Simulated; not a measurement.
# Cu4O4Ca2Ge4, PBE +U: a self-consistent calculation at fixed positions

Program: an electronic-structure code (development build), plane waves with its own PAW datasets. The cell is a known structure type with other elements put in, at an estimated volume. It was generated, and needn't be a real material.

## Input

Lengths are in Å, energies in eV and positions fractional. Keys for the starting density, mixing and convergence are left out.

```yaml
crystal:
  lattice:
    - [0.0, 8.85233157, 0.0]
    - [-2.55544916, 4.42616579, 7.56768107]
    - [2.55544916, 4.42616579, 7.56768107]
  atoms:
    - { symbol: Cu, position: [0.31665, 0.34995, 0.35005] }
    - { symbol: Cu, position: [0.81665, 0.84995, 0.85005] }
    - { symbol: Cu, position: [0.18335, 0.15005, 0.14995] }
    - { symbol: Cu, position: [0.68335, 0.65005, 0.64995] }
    - { symbol: O, position: [0.44165, 0.22495, 0.22505] }
    - { symbol: O, position: [0.94165, 0.72495, 0.72505] }
    - { symbol: O, position: [0.05835, 0.27505, 0.27495] }
    - { symbol: O, position: [0.55835, 0.77505, 0.77495] }
    - { symbol: Ca, position: [0.0, 0.0, 0.0] }
    - { symbol: Ca, position: [0.5, 0.5, 0.5] }
    - { symbol: Ge, position: [0.04165, 0.62495, 0.62505] }
    - { symbol: Ge, position: [0.54165, 0.12495, 0.12505] }
    - { symbol: Ge, position: [0.45835, 0.87505, 0.87495] }
    - { symbol: Ge, position: [0.95835, 0.37505, 0.37495] }
kpoints:
  mp_grid: { grid: [3, 4, 4], shift: [0.5, 0.5, 0.5] }
magnetization:
  spin_polarized: true
scf:
  occupations: { method: fermi_dirac }
hamiltonian:
  pseudopotentials: { kind: paw }
  xc: pbe
  hubbard: { projectors: atomic, sites: [{ species: Cu, l: d, u_eff: 1.21 }] }
basis:
  ecutwfc: 420
```

## Result

- Free energy: -49572.3440 eV per cell, -3540.8817 eV per atom (its zero depends on the PAW datasets)
- Energy extrapolated to zero smearing: -49572.2607 eV per cell
- Valence electrons: 176
- k-points at the start of the run: 24
- Spin: collinear, with every site's spin moment under 0.01 μB

Electrons near each atom are the smooth valence density's integral over a sphere (radii in Å: Cu 1.40, O 0.95, Ca 1.40, Ge 1.40). The spheres may overlap, only waves up to 11 Å⁻¹ are summed, and the values aren't ionic charges.

| Atom | Electrons |
|---|---|
| Cu 1 | 18.37 |
| Cu 2 | 18.37 |
| Cu 3 | 18.37 |
| Cu 4 | 18.37 |
| O 5 | 5.93 |
| O 6 | 5.93 |
| O 7 | 5.93 |
| O 8 | 5.93 |
| Ca 9 | 8.19 |
| Ca 10 | 8.19 |
| Ge 11 | 14.16 |
| Ge 12 | 14.16 |
| Ge 13 | 14.16 |
| Ge 14 | 14.16 |

Long-wave Fourier components of the smooth valence density, as its integral over the cell times exp(-iG·r), in electrons:

| h k l | d, Å | Re | Im |
|---|---|---|---|
| 0 1 1 | 7.568 | -26.8 | 0.00 |
| 1 0 1 | 4.426 | -52.6 | 0.00 |
| 1 1 0 | 4.426 | -52.7 | 0.00 |
| 2 1 1 | 4.426 | -52.6 | 0.00 |
| 1 1 2 | 3.821 | 22.5 | 0.00 |
| 1 2 1 | 3.821 | 22.5 | 0.00 |
| 1 0 -1 | 3.821 | 42.1 | 0.00 |
| 1 -1 0 | 3.821 | 42.1 | 0.00 |
| 2 2 2 | 3.821 | 42.1 | 0.00 |
| 2 0 0 | 3.821 | 22.5 | 0.00 |
| 0 2 2 | 3.784 | -64.9 | 0.00 |
| 1 3 2 | 2.876 | 65.7 | 0.00 |
| 1 2 3 | 2.876 | 65.7 | 0.00 |
| 1 -2 -1 | 2.876 | 25.4 | 0.00 |

This state isn't known to be the ground state.
